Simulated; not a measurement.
# EuP2Mn2, a composed functional: a self-consistent calculation at fixed positions

Program: an electronic-structure code (development build), plane waves with its own PAW datasets. The cell matches entry 1525183 of the Crystallography Open Database, at 0.988 times its volume per atom.

## Input

Lengths are in Å, energies in eV and positions fractional. Keys for the starting density, mixing and convergence are left out.

```yaml
crystal:
  lattice:
    - [4.12688446, 0.0, 0.0]
    - [-2.06344223, 3.57398354, 0.0]
    - [0.0, 0.0, 7.00663897]
  atoms:
    - { symbol: Eu, position: [0.0, 0.0, 0.0] }
    - { symbol: P, position: [0.3333, 0.6667, 0.26] }
    - { symbol: P, position: [0.6667, 0.3333, 0.74] }
    - { symbol: Mn, position: [0.3333, 0.6667, 0.62] }
    - { symbol: Mn, position: [0.6667, 0.3333, 0.38] }
kpoints:
  mp_grid: { grid: [5, 5, 3], shift: [0.0, 0.0, 0.0] }
magnetization:
  spin_polarized: false
scf:
  occupations: { method: fermi_dirac }
  lower_state_search: "off"
hamiltonian:
  pseudopotentials: { kind: paw }
  xc: { exchange: { rpbe: 0.15, rpw86: 0.85 }, correlation: pbe }
basis:
  ecutwfc: 420
```

## Result

- Free energy: -18191.3072 eV per cell, -3638.2614 eV per atom (its zero depends on the PAW datasets)
- Energy extrapolated to zero smearing: -18190.8859 eV per cell
- Valence electrons: 57
- k-points at the start of the run: 24
- Spin: not polarised

Electrons near each atom are the smooth valence density's integral over a sphere (radii in Å: Eu 1.40, P 1.39, Mn 1.40). The spheres may overlap, only waves up to 11 Å⁻¹ are summed, and the values aren't ionic charges.

| Atom | Electrons |
|---|---|
| Eu 1 | 14.70 |
| P 2 | 4.57 |
| P 3 | 4.57 |
| Mn 4 | 14.27 |
| Mn 5 | 14.27 |

Long-wave Fourier components of the smooth valence density, as its integral over the cell times exp(-iG·r), in electrons:

| h k l | d, Å | Re | Im |
|---|---|---|---|
| 0 0 1 | 7.007 | -5.85 | 0.00 |
| 1 -1 0 | 3.574 | -2.89 | 0.00 |
| 1 0 0 | 3.574 | -2.87 | 0.00 |
| 0 1 0 | 3.574 | -2.87 | 0.00 |
| 0 0 2 | 3.503 | 7.52 | 0.00 |
| 1 -1 1 | 3.184 | 8.76 | 0.00 |
| 1 -1 -1 | 3.184 | 27.3 | 0.00 |
| 1 0 1 | 3.184 | 27.3 | 0.00 |
| 1 0 -1 | 3.184 | 8.74 | 0.00 |
| 0 1 1 | 3.184 | 8.74 | 0.00 |
| 0 1 -1 | 3.184 | 27.3 | 0.00 |
| 1 -1 2 | 2.502 | 24.1 | 0.00 |
| 1 -1 -2 | 2.502 | -7.03 | 0.00 |
| 0 1 2 | 2.502 | 24.1 | 0.00 |

A later search on this cell and these settings reached a state 4.5 meV per atom lower, so the state above isn't the ground state.
